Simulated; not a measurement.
# FeGeCo2, r2SCAN +U with spin-orbit coupling: a self-consistent calculation at fixed positions

Program: an electronic-structure code (development build), plane waves with its own PAW datasets. The cell is a known structure type with other elements put in, then strained and with its atoms displaced. It was generated, and needn't be a real material.

## Input

Lengths are in Å, energies in eV and positions fractional. Keys for the starting density, mixing and convergence are left out.

```yaml
crystal:
  lattice:
    - [0.018503, 2.708817, 2.657056]
    - [2.67592, -0.004035, 2.679594]
    - [2.654175, 2.709611, 0.01771]
  atoms:
    - { symbol: Fe, position: [0.019402, 0.957713, 0.024425], spin: 4, spin_axis: [0.00488, 0.71389, 0.70024] }
    - { symbol: Ge, position: [0.502255, 0.530256, 0.482615] }
    - { symbol: Co, position: [0.269968, 0.241949, 0.262392], spin: 3, spin_axis: [0.00488, 0.71389, 0.70024] }
    - { symbol: Co, position: [0.783881, 0.722651, 0.749587], spin: 3, spin_axis: [0.00488, 0.71389, 0.70024] }
kpoints:
  mp_grid: { grid: [6, 6, 6], shift: [0.5, 0.0, 0.0] }
magnetization:
  noncollinear: true
  spin_orbit: true
scf:
  occupations: { method: fermi_dirac }
hamiltonian:
  pseudopotentials: { kind: paw_fr }
  xc: r2scan
  hubbard:
    projectors: all-electron-ortho-atomic
    sites:
      - { species: Co, l: d, u_eff: 3.75 }
      - { species: Fe, l: d, u_eff: 6.09 }
basis:
  ecutwfc: 500
```

## Result

- Free energy: -19036.4692 eV per cell, -4759.1173 eV per atom (its zero depends on the PAW datasets)
- Energy extrapolated to zero smearing: -19036.4614 eV per cell
- Valence electrons: 64
- k-points at the start of the run: 216
- Spin: spinor wavefunctions
- Total spin moment of the cell: about (0.0, 4.3, 4.2) μB

Electrons near each atom are the smooth valence density's integral over a sphere (radii in Å: Fe 1.40, Ge 1.40, Co 1.39). The spheres may overlap, only waves up to 11 Å⁻¹ are summed, and the values aren't ionic charges. The spin moments are the program's own, under a smooth weight round each atom that overlaps its neighbours', so an atom can show some of a neighbour's spin and they needn't add up to the total.

| Atom | Electrons | Spin moment (x, y, z), μB |
|---|---|---|
| Fe 1 | 16.52 | 0.01, 2.25, 2.21 |
| Ge 2 | 14.21 | 0.00, 0.03, 0.03 |
| Co 3 | 17.88 | 0.01, 1.06, 1.04 |
| Co 4 | 17.91 | 0.01, 1.05, 1.03 |

Eigenvalues of the Hubbard occupation matrices (spin and orbital together):

- Fe 1 3d: 0.10 0.11 0.43 0.47 0.52 0.98 0.98 0.98 0.99 0.99
- Co 3 3d: 0.38 0.40 0.83 0.84 0.84 0.93 0.94 0.94 0.97 0.98
- Co 4 3d: 0.38 0.41 0.83 0.83 0.84 0.93 0.94 0.94 0.97 0.98

Long-wave Fourier components of the smooth valence density, as the integral over the cell of the density times exp(-iG·r), in electrons:

| h k l | d, Å | Re | Im |
|---|---|---|---|
| 0 1 0 | 3.108 | -0.06 | 4.77 |
| 1 1 1 | 3.102 | 3.26 | 0.69 |
| 0 0 1 | 3.074 | 0.60 | -2.81 |
| 1 0 0 | 3.072 | 2.76 | -1.46 |
| 1 0 1 | 2.711 | -4.12 | 2.91 |
| 1 1 0 | 2.659 | -4.41 | 1.07 |
| 0 1 1 | 2.656 | -4.06 | -1.29 |
| 0 1 -1 | 1.900 | 32.0 | 3.89 |
| 1 -1 0 | 1.898 | 31.7 | -6.82 |
| 2 1 1 | 1.897 | 32.5 | -6.59 |
| 1 1 2 | 1.896 | 32.8 | -3.61 |
| 1 2 1 | 1.893 | 32.5 | 0.33 |
| 1 0 -1 | 1.865 | 32.4 | -2.95 |
| 1 -1 1 | 1.633 | 0.82 | -5.49 |

This state isn't known to be the ground state.
